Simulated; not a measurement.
# YB6, PBE: a self-consistent calculation at fixed positions

Program: an electronic-structure code (development build), plane waves with its own PAW datasets. The cell is a known structure type with other elements put in, at an estimated volume. It was generated, and needn't be a real material.

## Input

Lengths are in Å, energies in eV and positions fractional. Keys for the starting density, mixing and convergence are left out.

```yaml
crystal:
  lattice:
    - [4.067833, 0.0, 0.0]
    - [0.0, 4.067833, 0.0]
    - [0.0, 0.0, 4.067833]
  atoms:
    - { symbol: "Y", position: [0.5, 0.5, 0.5] }
    - { symbol: B, position: [0.0, 0.0, 0.2989] }
    - { symbol: B, position: [0.0, 0.0, 0.7011] }
    - { symbol: B, position: [0.2989, 0.0, 0.0] }
    - { symbol: B, position: [0.7011, 0.0, 0.0] }
    - { symbol: B, position: [0.0, 0.2989, 0.0] }
    - { symbol: B, position: [0.0, 0.7011, 0.0] }
kpoints:
  mp_grid: { grid: [5, 5, 5], shift: [0.0, 0.0, 0.0] }
magnetization:
  spin_polarized: false
scf:
  occupations: { method: fermi_dirac }
  lower_state_search: "off"
hamiltonian:
  pseudopotentials: { kind: paw }
  xc: pbe
basis:
  ecutwfc: 420
```

## Result

- Free energy: -4786.9400 eV per cell, -683.8486 eV per atom (its zero depends on the PAW datasets)
- Energy extrapolated to zero smearing: -4786.9169 eV per cell
- Valence electrons: 29
- k-points at the start of the run: 10
- Spin: not polarised

Electrons near each atom are the smooth valence density's integral over a sphere (radii in Å: Y 1.40, B 1.15). The spheres may overlap, only waves up to 11 Å⁻¹ are summed, and the values aren't ionic charges.

| Atom | Electrons |
|---|---|
| Y 1 | 8.75 |
| B 2 | 3.74 |
| B 3 | 3.74 |
| B 4 | 3.74 |
| B 5 | 3.74 |
| B 6 | 3.74 |
| B 7 | 3.74 |

Long-wave Fourier components of the smooth valence density, as its integral over the cell times exp(-iG·r), in electrons:

| h k l | d, Å | Re | Im |
|---|---|---|---|
| 0 0 1 | 4.068 | -0.07 | 0.00 |
| 0 1 0 | 4.068 | -0.07 | 0.00 |
| 1 0 0 | 4.068 | -0.07 | 0.00 |
| 0 1 1 | 2.876 | 5.97 | 0.00 |
| 0 1 -1 | 2.876 | 5.97 | 0.00 |
| 1 0 1 | 2.876 | 5.97 | 0.00 |
| 1 0 -1 | 2.876 | 5.97 | 0.00 |
| 1 1 0 | 2.876 | 5.97 | 0.00 |
| 1 -1 0 | 2.876 | 5.97 | 0.00 |
| 1 1 1 | 2.349 | -5.46 | 0.00 |
| 1 1 -1 | 2.349 | -5.46 | 0.00 |
| 1 -1 1 | 2.349 | -5.46 | 0.00 |
| 1 -1 -1 | 2.349 | -5.46 | 0.00 |
| 0 0 2 | 2.034 | 4.37 | 0.00 |

This state isn't known to be the ground state.
